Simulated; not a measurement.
# S2Si2Gd2SbMn3N, r2SCAN: a self-consistent calculation at fixed positions

Program: an electronic-structure code (development build), plane waves with its own PAW datasets. The cell is a stack of two films. It was generated, and needn't be a real material.

## Input

Lengths are in Å, energies in eV and positions fractional. Keys for the starting density, mixing and convergence are left out.

```yaml
crystal:
  lattice:
    - [3.950182, -0.01421, -0.014844]
    - [-0.01421, 3.964925, 0.009747]
    - [-0.044174, 0.029006, 11.733246]
  atoms:
    - { symbol: S, position: [0.907549, 0.91584, 0.075344] }
    - { symbol: S, position: [0.423976, 0.404823, 0.452506] }
    - { symbol: Si, position: [0.39215, 0.918719, 0.27228] }
    - { symbol: Si, position: [0.914129, 0.415781, 0.268974] }
    - { symbol: Gd, position: [0.913716, 0.902637, 0.398006] }
    - { symbol: Gd, position: [0.410651, 0.440034, 0.147269] }
    - { symbol: Sb, position: [0.503448, 0.409025, 0.854126] }
    - { symbol: Mn, position: [0.98135, 0.890533, 0.859137] }
    - { symbol: Mn, position: [0.492906, 0.903691, 0.675033] }
    - { symbol: Mn, position: [0.997934, 0.402113, 0.673675] }
    - { symbol: "N", position: [0.975994, 0.917263, 0.669675] }
kpoints:
  mp_grid: { grid: [5, 5, 2], shift: [0.0, 0.0, 0.5] }
magnetization:
  spin_polarized: false
scf:
  occupations: { method: fermi_dirac, width: 0.0111 }
  lower_state_search: standard
hamiltonian:
  pseudopotentials: { kind: paw }
  xc: r2scan
basis:
  ecutwfc: 500
```

## Result

- Free energy: -40358.1698 eV per cell, -3668.9245 eV per atom (its zero depends on the PAW datasets)
- Energy extrapolated to zero smearing: -40358.1677 eV per cell
- Valence electrons: 121
- k-points at the start of the run: 25
- Spin: not polarised

Electrons near each atom are the smooth valence density's integral over a sphere (radii in Å: S 1.32, Si 1.40, Gd 1.40, Sb 1.40, Mn 1.40, N 1.02). The spheres may overlap, only waves up to 11 Å⁻¹ are summed, and the values aren't ionic charges.

| Atom | Electrons |
|---|---|
| S 1 | 5.32 |
| S 2 | 5.28 |
| Si 3 | 3.94 |
| Si 4 | 3.93 |
| Gd 5 | 16.39 |
| Gd 6 | 16.42 |
| Sb 7 | 13.14 |
| Mn 8 | 14.34 |
| Mn 9 | 14.67 |
| Mn 10 | 14.64 |
| N 11 | 4.94 |

Long-wave Fourier components of the smooth valence density, as its integral over the cell times exp(-iG·r), in electrons:

| h k l | d, Å | Re | Im |
|---|---|---|---|
| 0 0 1 | 11.733 | -2.48 | 17.2 |
| 0 0 2 | 5.866 | -22.8 | 0.06 |
| 0 1 0 | 3.965 | 2.40 | 6.11 |
| 1 0 0 | 3.950 | 5.14 | 1.79 |
| 0 0 3 | 3.911 | -0.70 | -13.5 |
| 0 1 1 | 3.762 | -12.8 | 1.14 |
| 1 0 -1 | 3.752 | -7.39 | -10.3 |
| 0 1 -1 | 3.751 | -8.75 | -10.1 |
| 1 0 1 | 3.735 | -12.7 | 0.56 |
| 0 1 2 | 3.292 | -4.95 | 15.1 |
| 1 0 -2 | 3.288 | 13.7 | -10.4 |
| 0 1 -2 | 3.277 | 12.3 | -12.1 |
| 1 0 2 | 3.265 | -7.30 | 16.3 |
| 0 0 4 | 2.933 | -40.5 | 24.1 |

This state isn't known to be the ground state.
